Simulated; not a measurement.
# Nd2O2, PBE +U: a self-consistent calculation at fixed positions

Program: an electronic-structure code (development build), plane waves with its own PAW datasets. The cell is a known structure type with other elements put in, at an estimated volume. It was generated, and needn't be a real material.

## Input

Lengths are in Å, energies in eV and positions fractional. Keys for the starting density, mixing and convergence are left out.

```yaml
crystal:
  lattice:
    - [2.54194496, 2.54194496, 0.0]
    - [-2.54194496, 2.54194496, 0.0]
    - [0.0, 0.0, 5.08388992]
  atoms:
    - { symbol: Nd, position: [0.0, 0.0, 0.0], spin: 4.0 }
    - { symbol: Nd, position: [0.5, 0.5, 0.5], spin: 4.0 }
    - { symbol: O, position: [0.0, 0.0, 0.5] }
    - { symbol: O, position: [0.5, 0.5, 0.0] }
kpoints:
  mp_grid: { grid: [5, 5, 4], shift: [0.0, 0.0, 0.0] }
magnetization:
  spin_polarized: true
scf:
  occupations: { method: fermi_dirac, width: 0.0681 }
  lower_state_search: "off"
hamiltonian:
  pseudopotentials: { kind: paw }
  xc: pbe
  hubbard:
    projectors: all-electron-ortho-atomic
    sites: [{ species: Nd, l: f, u_eff: 3.87 }]
basis:
  ecutwfc: 420
```

## Result

- Free energy: -15801.7820 eV per cell, -3950.4455 eV per atom (its zero depends on the PAW datasets)
- Energy extrapolated to zero smearing: -15801.7662 eV per cell
- Valence electrons: 40
- k-points at the start of the run: 18
- Spin: collinear
- Total spin moment of the cell: about 6.8 μB

Electrons near each atom are the smooth valence density's integral over a sphere (radii in Å: Nd 1.40, O 0.95). The spheres may overlap, only waves up to 11 Å⁻¹ are summed, and the values aren't ionic charges. The spin moments are the program's own, from other spheres that don't overlap.

| Atom | Electrons | Spin moment, μB |
|---|---|---|
| Nd 1 | 11.61 | 3.10 |
| Nd 2 | 11.61 | 3.10 |
| O 3 | 5.63 | -0.03 |
| O 4 | 5.63 | -0.03 |

Long-wave Fourier components of the smooth valence density, as its integral over the cell times exp(-iG·r), in electrons:

| h k l | d, Å | Re | Im |
|---|---|---|---|
| 0 1 1 | 2.935 | 3.91 | 0.00 |
| 0 1 -1 | 2.935 | 3.91 | 0.00 |
| 1 0 1 | 2.935 | 3.91 | 0.00 |
| 1 0 -1 | 2.935 | 3.91 | 0.00 |
| 0 0 2 | 2.542 | 18.3 | 0.00 |
| 1 1 0 | 2.542 | 18.3 | 0.00 |
| 1 -1 0 | 2.542 | 18.3 | 0.00 |
| 0 2 0 | 1.797 | 9.65 | 0.00 |
| 1 1 2 | 1.797 | 9.64 | 0.00 |
| 1 1 -2 | 1.797 | 9.64 | 0.00 |
| 1 -1 2 | 1.797 | 9.64 | 0.00 |
| 1 -1 -2 | 1.797 | 9.64 | 0.00 |
| 2 0 0 | 1.797 | 9.65 | 0.00 |
| 0 1 3 | 1.533 | -1.36 | 0.00 |

This state isn't known to be the ground state. An open f shell has many self-consistent states, and a run often ends in a higher one.
